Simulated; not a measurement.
# As4Rh4La4, r2SCAN: a self-consistent calculation at fixed positions

Program: an electronic-structure code (development build), plane waves with its own PAW datasets. The cell is strained, with displaced atoms. It was generated, and needn't be a real material.

## Input

Lengths are in Å, energies in eV and positions fractional. Keys for the starting density, mixing and convergence are left out.

```yaml
crystal:
  lattice:
    - [-2.158372, 2.069972, 7.525207]
    - [4.309149, 0.003344, -0.003064]
    - [0.006688, 8.662223, -0.105206]
  atoms:
    - { symbol: As, position: [0.035175, 0.035506, 0.982518] }
    - { symbol: As, position: [0.002158, 0.007316, 0.501198] }
    - { symbol: As, position: [0.496912, 0.22566, 0.631541] }
    - { symbol: As, position: [0.497864, 0.268482, 0.135454] }
    - { symbol: Rh, position: [0.35436, 0.185628, 0.932008] }
    - { symbol: Rh, position: [0.317183, 0.16714, 0.39799] }
    - { symbol: Rh, position: [0.813726, 0.364797, 0.534897] }
    - { symbol: Rh, position: [0.824436, 0.408584, 0.035738] }
    - { symbol: La, position: [0.165127, 0.590792, 0.190709] }
    - { symbol: La, position: [0.161009, 0.551381, 0.71354] }
    - { symbol: La, position: [0.673107, 0.810431, 0.838017] }
    - { symbol: La, position: [0.668729, 0.827127, 0.327577] }
kpoints:
  mp_grid: { grid: [3, 4, 2], shift: [0.0, 0.5, 0.5] }
magnetization:
  spin_polarized: false
scf:
  occupations: { method: fermi_dirac }
  lower_state_search: "off"
hamiltonian:
  pseudopotentials: { kind: paw }
  xc: r2scan
basis:
  ecutwfc: 500
```

## Result

- Free energy: -70192.4265 eV per cell, -5849.3689 eV per atom (its zero depends on the PAW datasets)
- Energy extrapolated to zero smearing: -70192.3138 eV per cell
- Valence electrons: 172
- k-points at the start of the run: 12
- Spin: not polarised

Electrons near each atom are the smooth valence density's integral over a sphere (radii in Å: As 1.40, Rh 1.40, La 1.40). The spheres may overlap, only waves up to 11 Å⁻¹ are summed, and the values aren't ionic charges.

| Atom | Electrons |
|---|---|
| As 1 | 14.30 |
| As 2 | 14.31 |
| As 3 | 14.23 |
| As 4 | 14.53 |
| Rh 5 | 16.49 |
| Rh 6 | 16.39 |
| Rh 7 | 16.36 |
| Rh 8 | 16.30 |
| La 9 | 8.15 |
| La 10 | 8.13 |
| La 11 | 8.14 |
| La 12 | 8.12 |

Long-wave Fourier components of the smooth valence density, as its integral over the cell times exp(-iG·r), in electrons:

| h k l | d, Å | Re | Im |
|---|---|---|---|
| 0 0 1 | 8.379 | 3.21 | -1.49 |
| 1 0 0 | 7.548 | -2.37 | -1.54 |
| 1 0 1 | 6.486 | -4.93 | -1.46 |
| 1 0 -1 | 5.011 | 0.35 | -5.21 |
| 0 0 2 | 4.190 | 41.6 | -6.39 |
| 1 -1 0 | 4.145 | 11.3 | -40.1 |
| 0 1 0 | 4.142 | 10.2 | -51.5 |
| 1 0 2 | 4.135 | 41.8 | 13.4 |
| 2 0 1 | 3.824 | 4.36 | 3.70 |
| 0 1 1 | 3.823 | -5.93 | 1.22 |
| 1 -1 1 | 3.820 | -0.55 | -6.32 |
| 2 0 0 | 3.774 | 5.79 | 17.4 |
| 1 -1 -1 | 3.619 | 5.17 | -2.03 |
| 0 1 -1 | 3.612 | -5.46 | -1.20 |

This state isn't known to be the ground state.
